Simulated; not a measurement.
# Sr2H2I2, r2SCAN: a self-consistent calculation at fixed positions

Program: an electronic-structure code (development build), plane waves with its own PAW datasets. The cell is a known structure type with other elements put in, then strained and with its atoms displaced. It was generated, and needn't be a real material.

## Input

Lengths are in Å, energies in eV and positions fractional. Keys for the starting density, mixing and convergence are left out.

```yaml
crystal:
  lattice:
    - [4.448931, -0.069326, -0.084316]
    - [-0.069326, 4.255358, 0.031251]
    - [-0.144491, 0.053554, 8.19184]
  atoms:
    - { symbol: Sr, position: [0.00467, 0.532825, 0.166998] }
    - { symbol: Sr, position: [0.558715, 0.046213, 0.853568] }
    - { symbol: H, position: [0.086541, 0.041912, 0.998112] }
    - { symbol: H, position: [0.493059, 0.453171, 0.005273] }
    - { symbol: I, position: [0.040138, 0.39602, 0.636086] }
    - { symbol: I, position: [0.47611, 0.899294, 0.314257] }
kpoints:
  mp_grid: { grid: [4, 4, 3], shift: [0.0, 0.0, 0.5] }
magnetization:
  spin_polarized: false
scf:
  occupations: { method: fermi_dirac }
  lower_state_search: "off"
hamiltonian:
  pseudopotentials: { kind: paw }
  xc: r2scan
basis:
  ecutwfc: 500
```

## Result

- Free energy: -22205.0876 eV per cell, -3700.8479 eV per atom (its zero depends on the PAW datasets)
- Energy extrapolated to zero smearing: -22205.0876 eV per cell
- Valence electrons: 56
- k-points at the start of the run: 26
- Spin: not polarised

Electrons near each atom are the smooth valence density's integral over a sphere (radii in Å: Sr 1.40, H 0.66, I 1.40). The spheres may overlap, only waves up to 11 Å⁻¹ are summed, and the values aren't ionic charges.

| Atom | Electrons |
|---|---|
| Sr 1 | 8.06 |
| Sr 2 | 8.03 |
| H 3 | 0.65 |
| H 4 | 0.67 |
| I 5 | 15.16 |
| I 6 | 15.24 |

Long-wave Fourier components of the smooth valence density, as its integral over the cell times exp(-iG·r), in electrons:

| h k l | d, Å | Re | Im |
|---|---|---|---|
| 0 0 1 | 8.187 | -4.90 | -3.22 |
| 1 0 0 | 4.445 | 0.04 | -3.66 |
| 0 1 0 | 4.253 | 0.02 | -1.28 |
| 0 0 2 | 4.093 | -13.3 | -2.87 |
| 1 0 -1 | 3.967 | -2.37 | -7.31 |
| 1 0 1 | 3.848 | -4.79 | 14.0 |
| 0 1 1 | 3.795 | 17.6 | -5.72 |
| 0 1 -1 | 3.755 | -11.5 | 7.82 |
| 1 -1 0 | 3.123 | -23.7 | 12.2 |
| 1 0 -2 | 3.067 | 7.53 | 26.3 |
| 1 1 0 | 3.026 | -23.4 | -7.56 |
| 0 1 2 | 2.969 | -11.7 | 18.1 |
| 1 0 2 | 2.958 | 1.13 | -24.1 |
| 1 -1 -1 | 2.952 | 6.76 | -11.3 |

This state isn't known to be the ground state.
